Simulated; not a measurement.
# Ni2Ag4O4, r2SCAN +U: a self-consistent calculation at fixed positions

Program: an electronic-structure code (development build), plane waves with its own PAW datasets. The cell matches entry 1509683 of the Crystallography Open Database, at 0.992 times its volume per atom.

## Input

Lengths are in Å, energies in eV and positions fractional. Keys for the starting density, mixing and convergence are left out.

```yaml
crystal:
  lattice:
    - [0.0, 1.68080611, 15.97642382]
    - [2.91123924, 0.0, 0.0]
    - [0.0, -1.68080611, 7.98821191]
  atoms:
    - { symbol: Ni, position: [0.0, 0.0, 0.0] }
    - { symbol: Ni, position: [0.5, 0.5, 0.0] }
    - { symbol: Ag, position: [0.21395, 0.0, 0.21395] }
    - { symbol: Ag, position: [0.71395, 0.5, 0.21395] }
    - { symbol: Ag, position: [0.28605, 0.5, 0.78605] }
    - { symbol: Ag, position: [0.78605, 0.0, 0.78605] }
    - { symbol: O, position: [0.37589, 0.0, 0.37589] }
    - { symbol: O, position: [0.87589, 0.5, 0.37589] }
    - { symbol: O, position: [0.12411, 0.5, 0.62411] }
    - { symbol: O, position: [0.62411, 0.0, 0.62411] }
kpoints:
  mp_grid: { grid: [4, 6, 7], shift: [0.0, 0.0, 0.0] }
magnetization:
  spin_polarized: true
scf:
  occupations: { method: fermi_dirac, width: 0.0158 }
hamiltonian:
  pseudopotentials: { kind: paw }
  xc: r2scan
  hubbard:
    projectors: all-electron-ortho-atomic
    sites: [{ species: Ni, l: d, u: 2.9, j: 0.76 }]
basis:
  ecutwfc: 500
```

## Result

- Free energy: -44375.1945 eV per cell, -4437.5194 eV per atom (its zero depends on the PAW datasets)
- Energy extrapolated to zero smearing: -44375.1932 eV per cell
- Valence electrons: 136
- k-points at the start of the run: 60
- Spin: collinear
- Total spin moment of the cell: about 2.3 μB

Electrons near each atom are the smooth valence density's integral over a sphere (radii in Å: Ni 1.38, Ag 1.40, O 0.95). The spheres may overlap, only waves up to 11 Å⁻¹ are summed, and the values aren't ionic charges. The spin moments are the program's own, from other spheres that don't overlap.

| Atom | Electrons | Spin moment, μB |
|---|---|---|
| Ni 1 | 18.27 | 1.32 |
| Ni 2 | 18.27 | 1.32 |
| Ag 3 | 18.07 | -0.01 |
| Ag 4 | 18.07 | -0.01 |
| Ag 5 | 18.07 | -0.01 |
| Ag 6 | 18.07 | -0.01 |
| O 7 | 5.68 | -0.12 |
| O 8 | 5.68 | -0.12 |
| O 9 | 5.68 | -0.12 |
| O 10 | 5.68 | -0.12 |

Long-wave Fourier components of the smooth valence density, as its integral over the cell times exp(-iG·r), in electrons:

| h k l | d, Å | Re | Im |
|---|---|---|---|
| 2 0 1 | 7.988 | 5.56 | 0.00 |
| 4 0 2 | 3.994 | 17.1 | 0.00 |
| 6 0 3 | 2.663 | 54.0 | 0.00 |
| 0 0 1 | 2.507 | 23.2 | 0.00 |
| 1 1 0 | 2.507 | 23.2 | 0.00 |
| 1 -1 0 | 2.507 | 23.2 | 0.00 |
| 2 0 0 | 2.467 | -14.1 | 0.00 |
| 1 1 1 | 2.467 | -14.1 | 0.00 |
| 1 -1 1 | 2.467 | -14.1 | 0.00 |
| 2 0 2 | 2.324 | 33.7 | 0.00 |
| 3 1 1 | 2.324 | 33.7 | 0.00 |
| 3 -1 1 | 2.324 | 33.7 | 0.00 |
| 4 0 1 | 2.231 | 67.8 | 0.00 |
| 3 1 2 | 2.231 | 67.8 | 0.00 |

This state isn't known to be the ground state.
